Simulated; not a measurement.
# P2Sr3O8, r2SCAN: a self-consistent calculation at fixed positions

Program: an electronic-structure code (development build), plane waves with its own PAW datasets. The cell matches entry 1544727 of the Crystallography Open Database, at 1.047 times its volume per atom.

## Input

Lengths are in Å, energies in eV and positions fractional. Keys for the starting density, mixing and convergence are left out.

```yaml
crystal:
  lattice:
    - [5.473849, 0.0, 0.0]
    - [-2.736924, 4.740499, 0.0]
    - [-2.736924, 1.580166, 6.69747]
  atoms:
    - { symbol: P, position: [0.4065, 0.5935, 0.2195] }
    - { symbol: P, position: [0.5935, 0.4065, 0.7805] }
    - { symbol: Sr, position: [0.0, 0.0, 0.0] }
    - { symbol: Sr, position: [0.20653, 0.79347, 0.61959] }
    - { symbol: Sr, position: [0.79347, 0.20653, 0.38041] }
    - { symbol: O, position: [0.3296, 0.6704, 0.9888] }
    - { symbol: O, position: [0.6704, 0.3296, 0.0112] }
    - { symbol: O, position: [0.2766, 0.7234, 0.2987] }
    - { symbol: O, position: [0.2766, 0.2545, 0.2987] }
    - { symbol: O, position: [0.7455, 0.7234, 0.2987] }
    - { symbol: O, position: [0.7234, 0.2766, 0.7013] }
    - { symbol: O, position: [0.2545, 0.2766, 0.7013] }
    - { symbol: O, position: [0.7234, 0.7455, 0.7013] }
kpoints:
  mp_grid: { grid: [4, 4, 3], shift: [0.5, 0.5, 0.0] }
magnetization:
  spin_polarized: false
scf:
  occupations: { method: fermi_dirac }
  lower_state_search: "off"
hamiltonian:
  pseudopotentials: { kind: paw }
  xc: r2scan
basis:
  ecutwfc: 500
```

## Result

- Free energy: -16752.5048 eV per cell, -1288.6542 eV per atom (its zero depends on the PAW datasets)
- Energy extrapolated to zero smearing: -16752.5048 eV per cell
- Valence electrons: 88
- k-points at the start of the run: 16
- Spin: not polarised

Electrons near each atom are the smooth valence density's integral over a sphere (radii in Å: P 1.39, Sr 1.40, O 0.95). The spheres may overlap, only waves up to 11 Å⁻¹ are summed, and the values aren't ionic charges.

| Atom | Electrons |
|---|---|
| P 1 | 9.27 |
| P 2 | 9.27 |
| Sr 3 | 7.99 |
| Sr 4 | 8.00 |
| Sr 5 | 8.00 |
| O 6 | 5.90 |
| O 7 | 5.90 |
| O 8 | 5.89 |
| O 9 | 5.89 |
| O 10 | 5.89 |
| O 11 | 5.89 |
| O 12 | 5.89 |
| O 13 | 5.89 |

Long-wave Fourier components of the smooth valence density, as its integral over the cell times exp(-iG·r), in electrons:

| h k l | d, Å | Re | Im |
|---|---|---|---|
| 0 0 1 | 6.697 | -1.16 | 0.00 |
| 0 1 0 | 4.614 | -3.54 | 0.00 |
| 1 0 0 | 4.614 | -3.54 | 0.00 |
| 1 -1 -1 | 4.614 | -3.54 | 0.00 |
| 0 1 1 | 4.287 | 2.83 | 0.00 |
| 1 0 -1 | 4.287 | 2.83 | 0.00 |
| 1 -1 0 | 4.287 | 2.83 | 0.00 |
| 0 1 -1 | 3.448 | -4.55 | 0.00 |
| 1 0 1 | 3.448 | -4.55 | 0.00 |
| 1 -1 -2 | 3.448 | -4.55 | 0.00 |
| 0 0 2 | 3.349 | -11.7 | 0.00 |
| 0 1 2 | 3.065 | 9.08 | 0.00 |
| 1 0 -2 | 3.065 | 9.08 | 0.00 |
| 1 -1 1 | 3.065 | 9.08 | 0.00 |

This state isn't known to be the ground state.
